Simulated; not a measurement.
# O3LaTi, HSE06: a self-consistent calculation at fixed positions

Program: an electronic-structure code (development build), plane waves with its own PAW datasets. The cell is a known structure type with other elements put in, at an estimated volume. It was generated, and needn't be a real material.

## Input

Lengths are in Å, energies in eV and positions fractional. Keys for the starting density, mixing and convergence are left out.

```yaml
crystal:
  lattice:
    - [3.97264, 0.0, 0.0]
    - [0.0, 3.97264, 0.0]
    - [0.0, 0.0, 3.97264]
  atoms:
    - { symbol: O, position: [0.5, 0.5, 0.0] }
    - { symbol: O, position: [0.0, 0.5, 0.5] }
    - { symbol: O, position: [0.5, 0.0, 0.5] }
    - { symbol: La, position: [0.0, 0.0, 0.0] }
    - { symbol: Ti, position: [0.5, 0.5, 0.5], spin: 1.0 }
kpoints:
  mp_grid: { grid: [3, 3, 3], shift: [0, 0, 0] }
magnetization:
  spin_polarized: true
scf:
  occupations: { method: fermi_dirac, width: 0.0705 }
hamiltonian:
  pseudopotentials: { kind: paw }
  xc: hse06
basis:
  ecutwfc: 420
```

## Result

The hybrid ran on the mesh above. Its free energy and density were then corrected to a 5×5×5 mesh, by adding the change that a PBE run showed between the two meshes.

- Free energy: -10463.7867 eV per cell, -2092.7573 eV per atom (its zero depends on the PAW datasets)
- Valence electrons: 41
- Spin: collinear
- Total spin moment of the cell: about -0.2 μB

Electrons near each atom are the smooth valence density's integral over a sphere (radii in Å: O 0.95, La 1.40, Ti 1.40). The spheres may overlap, only waves up to 11 Å⁻¹ are summed, and the values aren't ionic charges. The spin moments are the program's own, from other spheres that don't overlap.

| Atom | Electrons | Spin moment, μB |
|---|---|---|
| O 1 | 5.76 | 0.00 |
| O 2 | 5.76 | -0.01 |
| O 3 | 5.76 | 0.00 |
| La 4 | 8.02 | -0.01 |
| Ti 5 | 11.92 | -0.12 |

Long-wave Fourier components of the smooth valence density, as its integral over the cell times exp(-iG·r), in electrons:

| h k l | d, Å | Re | Im |
|---|---|---|---|
| 0 0 1 | 3.973 | -8.07 | 0.00 |
| 0 1 0 | 3.973 | -8.07 | 0.00 |
| 1 0 0 | 3.973 | -8.05 | 0.00 |
| 0 1 1 | 2.809 | 6.04 | 0.00 |
| 0 1 -1 | 2.809 | 5.99 | 0.00 |
| 1 0 1 | 2.809 | 6.01 | 0.00 |
| 1 0 -1 | 2.809 | 6.01 | 0.00 |
| 1 1 0 | 2.809 | 6.01 | 0.00 |
| 1 -1 0 | 2.809 | 6.01 | 0.00 |
| 1 1 1 | 2.294 | 7.46 | 0.00 |
| 1 1 -1 | 2.294 | 7.48 | 0.00 |
| 1 -1 1 | 2.294 | 7.48 | 0.00 |
| 1 -1 -1 | 2.294 | 7.46 | 0.00 |
| 0 0 2 | 1.986 | 15.1 | 0.00 |

This state isn't known to be the ground state. A hybrid can settle in a wrong state on a partly filled d or f shell, so these values are doubtful.
